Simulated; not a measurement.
# HfC2O2, HSE06: a self-consistent calculation at fixed positions

Program: an electronic-structure code (development build), plane waves with its own PAW datasets. The system is an isolated atom, molecule or cluster in a periodic box.

## Input

Lengths are in Å, energies in eV and positions fractional. Keys for the starting density, mixing and convergence are left out.

```yaml
crystal:
  lattice:
    - [9.856536, 0.0, 0.0]
    - [0.0, 12.450631, 0.0]
    - [0.0, 0.0, 11.382401]
  atoms:
    - { symbol: Hf, position: [0.501022693, 0.49601727, 0.500054748] }
    - { symbol: C, position: [0.582944641, 0.632798724, 0.616337861] }
    - { symbol: O, position: [0.624531474, 0.702760527, 0.674864825] }
    - { symbol: C, position: [0.418637748, 0.365051635, 0.381678144] }
    - { symbol: O, position: [0.375468526, 0.297239473, 0.325135175] }
kpoints:
  mp_grid: { grid: [1, 1, 1], shift: [0, 0, 0] }
magnetization:
  spin_polarized: false
scf:
  occupations: { method: methfessel_paxton, width: 0.048 }
hamiltonian:
  pseudopotentials: { kind: paw }
  xc: hse06
basis:
  ecutwfc: 420
```

## Result

- Free energy: -17349.8514 eV per cell, -3469.9703 eV per atom (its zero depends on the PAW datasets)
- Valence electrons: 46
- k-points at the start of the run: 1
- Spin: not polarised

Electrons near each atom are the smooth valence density's integral over a sphere (radii in Å: Hf 1.40, C 1.06, O 0.95). The spheres may overlap, only waves up to 11 Å⁻¹ are summed, and the values aren't ionic charges.

| Atom | Electrons |
|---|---|
| Hf 1 | 23.79 |
| C 2 | 4.66 |
| O 3 | 5.94 |
| C 4 | 4.82 |
| O 5 | 6.00 |

Long-wave Fourier components of the smooth valence density, as its integral over the cell times exp(-iG·r), in electrons:

| h k l | d, Å | Re | Im |
|---|---|---|---|
| 0 1 0 | 12.451 | -33.7 | -0.65 |
| 0 0 1 | 11.382 | -36.0 | -0.02 |
| 1 0 0 | 9.857 | -39.5 | 0.20 |
| 0 1 1 | 8.401 | 15.9 | 0.60 |
| 0 1 -1 | 8.401 | 43.0 | 0.61 |
| 1 1 0 | 7.728 | 20.1 | 0.44 |
| 1 -1 0 | 7.728 | 40.9 | -0.83 |
| 1 0 1 | 7.451 | 22.6 | -0.17 |
| 1 0 -1 | 7.451 | 41.7 | -0.22 |
| 1 1 1 | 6.394 | -8.68 | -0.40 |
| 1 1 -1 | 6.394 | -35.3 | -0.41 |
| 1 -1 1 | 6.394 | -38.8 | 0.77 |
| 1 -1 -1 | 6.394 | -26.3 | 0.78 |
| 0 2 0 | 6.225 | 13.1 | 1.15 |

This state isn't known to be the ground state.
